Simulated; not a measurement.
# Sm2Pd4B4, PBE: a self-consistent calculation at fixed positions

Program: an electronic-structure code (development build), plane waves with its own PAW datasets. The cell is a known structure type with other elements put in, at an estimated volume. It was generated, and needn't be a real material.

## Input

Lengths are in Å, energies in eV and positions fractional. Keys for the starting density, mixing and convergence are left out.

```yaml
crystal:
  lattice:
    - [3.8531905, 3.8531905, 0.0]
    - [5.77978575, 1.92659525, -4.75778161]
    - [1.92659525, 5.77978575, -4.75778161]
  atoms:
    - { symbol: Sm, position: [0.0, 0.0, 0.0] }
    - { symbol: Sm, position: [0.5, 0.5, 0.5] }
    - { symbol: Pd, position: [0.25, 0.0, 0.5] }
    - { symbol: Pd, position: [0.75, 0.5, 0.0] }
    - { symbol: Pd, position: [0.25, 0.5, 0.0] }
    - { symbol: Pd, position: [0.75, 0.0, 0.5] }
    - { symbol: B, position: [0.2628, 0.1186, 0.1186] }
    - { symbol: B, position: [0.7628, 0.6186, 0.6186] }
    - { symbol: B, position: [0.2372, 0.3814, 0.3814] }
    - { symbol: B, position: [0.7372, 0.8814, 0.8814] }
kpoints:
  mp_grid: { grid: [5, 4, 4], shift: [0.0, 0.0, 0.0] }
magnetization:
  spin_polarized: true
scf:
  occupations: { method: cold, width: 0.0896 }
hamiltonian:
  pseudopotentials: { kind: paw }
  xc: pbe
basis:
  ecutwfc: 420
```

## Result

- Free energy: -45006.2074 eV per cell, -4500.6207 eV per atom (its zero depends on the PAW datasets)
- Energy extrapolated to zero smearing: -45006.2002 eV per cell
- Valence electrons: 116
- k-points at the start of the run: 27
- Spin: collinear
- Total spin moment of the cell: about 11.4 μB

Electrons near each atom are the smooth valence density's integral over a sphere (radii in Å: Sm 1.40, Pd 1.40, B 1.15). The spheres may overlap, only waves up to 11 Å⁻¹ are summed, and the values aren't ionic charges. The spin moments are the program's own, from other spheres that don't overlap.

| Atom | Electrons | Spin moment, μB |
|---|---|---|
| Sm 1 | 13.81 | 5.43 |
| Sm 2 | 13.81 | 5.43 |
| Pd 3 | 17.59 | 0.02 |
| Pd 4 | 17.59 | 0.02 |
| Pd 5 | 17.59 | 0.02 |
| Pd 6 | 17.59 | 0.02 |
| B 7 | 2.62 | 0.00 |
| B 8 | 2.62 | 0.00 |
| B 9 | 2.62 | 0.00 |
| B 10 | 2.62 | 0.00 |

Long-wave Fourier components of the smooth valence density, as its integral over the cell times exp(-iG·r), in electrons:

| h k l | d, Å | Re | Im |
|---|---|---|---|
| 0 1 1 | 4.758 | -34.8 | 0.00 |
| 1 0 1 | 3.571 | 15.3 | 0.00 |
| 1 1 0 | 3.571 | 15.3 | 0.00 |
| 1 1 2 | 3.571 | 15.3 | 0.00 |
| 1 2 1 | 3.571 | 15.3 | 0.00 |
| 0 1 -1 | 2.725 | -22.5 | 0.00 |
| 2 2 2 | 2.725 | -22.5 | 0.00 |
| 1 0 -1 | 2.449 | 16.0 | 0.00 |
| 1 2 3 | 2.449 | 16.0 | 0.00 |
| 1 3 2 | 2.449 | 16.0 | 0.00 |
| 1 -1 0 | 2.449 | 16.0 | 0.00 |
| 0 2 2 | 2.379 | 47.0 | 0.00 |
| 2 3 3 | 2.364 | 50.3 | 0.00 |
| 0 0 2 | 2.364 | 50.3 | 0.00 |

This state isn't known to be the ground state. An open f shell has many self-consistent states, and a run often ends in a higher one.
